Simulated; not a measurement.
# Ga4Sr, PBE: a self-consistent calculation at fixed positions

Program: an electronic-structure code (development build), plane waves with its own PAW datasets. The cell is a known structure type with other elements put in, then strained and with its atoms displaced. It was generated, and needn't be a real material.

## Input

Lengths are in Å, energies in eV and positions fractional. Keys for the starting density, mixing and convergence are left out.

```yaml
crystal:
  lattice:
    - [0.107396, 4.84206, -0.072874]
    - [4.683489, 0.107396, 0.047284]
    - [2.336457, 2.565636, -5.997277]
  atoms:
    - { symbol: Ga, position: [0.795583, 0.260906, 0.498873] }
    - { symbol: Ga, position: [0.208778, 0.702553, 0.523222] }
    - { symbol: Ga, position: [0.391379, 0.422677, 0.21313] }
    - { symbol: Ga, position: [0.623641, 0.610767, 0.756159] }
    - { symbol: Sr, position: [0.955365, 0.996349, 0.013361] }
kpoints:
  mp_grid: { grid: [4, 4, 3], shift: [0.5, 0.5, 0.5] }
magnetization:
  spin_polarized: false
scf:
  occupations: { method: cold, width: 0.0795 }
  lower_state_search: "off"
hamiltonian:
  pseudopotentials: { kind: paw }
  xc: pbe
basis:
  ecutwfc: 420
```

## Result

- Free energy: -18677.4472 eV per cell, -3735.4894 eV per atom (its zero depends on the PAW datasets)
- Energy extrapolated to zero smearing: -18677.4479 eV per cell
- Valence electrons: 62
- k-points at the start of the run: 24
- Spin: not polarised

Electrons near each atom are the smooth valence density's integral over a sphere (radii in Å: Ga 1.40, Sr 1.40). The spheres may overlap, only waves up to 11 Å⁻¹ are summed, and the values aren't ionic charges.

| Atom | Electrons |
|---|---|
| Ga 1 | 11.78 |
| Ga 2 | 11.80 |
| Ga 3 | 11.85 |
| Ga 4 | 11.89 |
| Sr 5 | 7.96 |

Long-wave Fourier components of the smooth valence density, as its integral over the cell times exp(-iG·r), in electrons:

| h k l | d, Å | Re | Im |
|---|---|---|---|
| 0 0 1 | 5.981 | -12.3 | 1.24 |
| 1 0 1 | 4.533 | -14.2 | 0.85 |
| 1 0 0 | 4.437 | -4.03 | 2.51 |
| 0 1 0 | 4.389 | -15.2 | 1.56 |
| 0 1 1 | 4.327 | -5.59 | -0.16 |
| 1 1 1 | 3.442 | 6.34 | -0.51 |
| 1 -1 0 | 3.289 | 4.81 | 4.80 |
| 1 0 2 | 3.124 | 16.9 | 1.65 |
| 0 1 -1 | 3.067 | 17.2 | -0.25 |
| 1 0 -1 | 3.031 | 8.26 | -0.14 |
| 0 1 2 | 3.004 | 15.8 | 0.38 |
| 1 1 2 | 2.992 | 22.1 | 0.00 |
| 0 0 2 | 2.991 | 5.00 | -6.57 |
| 1 1 0 | 2.975 | 24.9 | 2.28 |

This state isn't known to be the ground state.
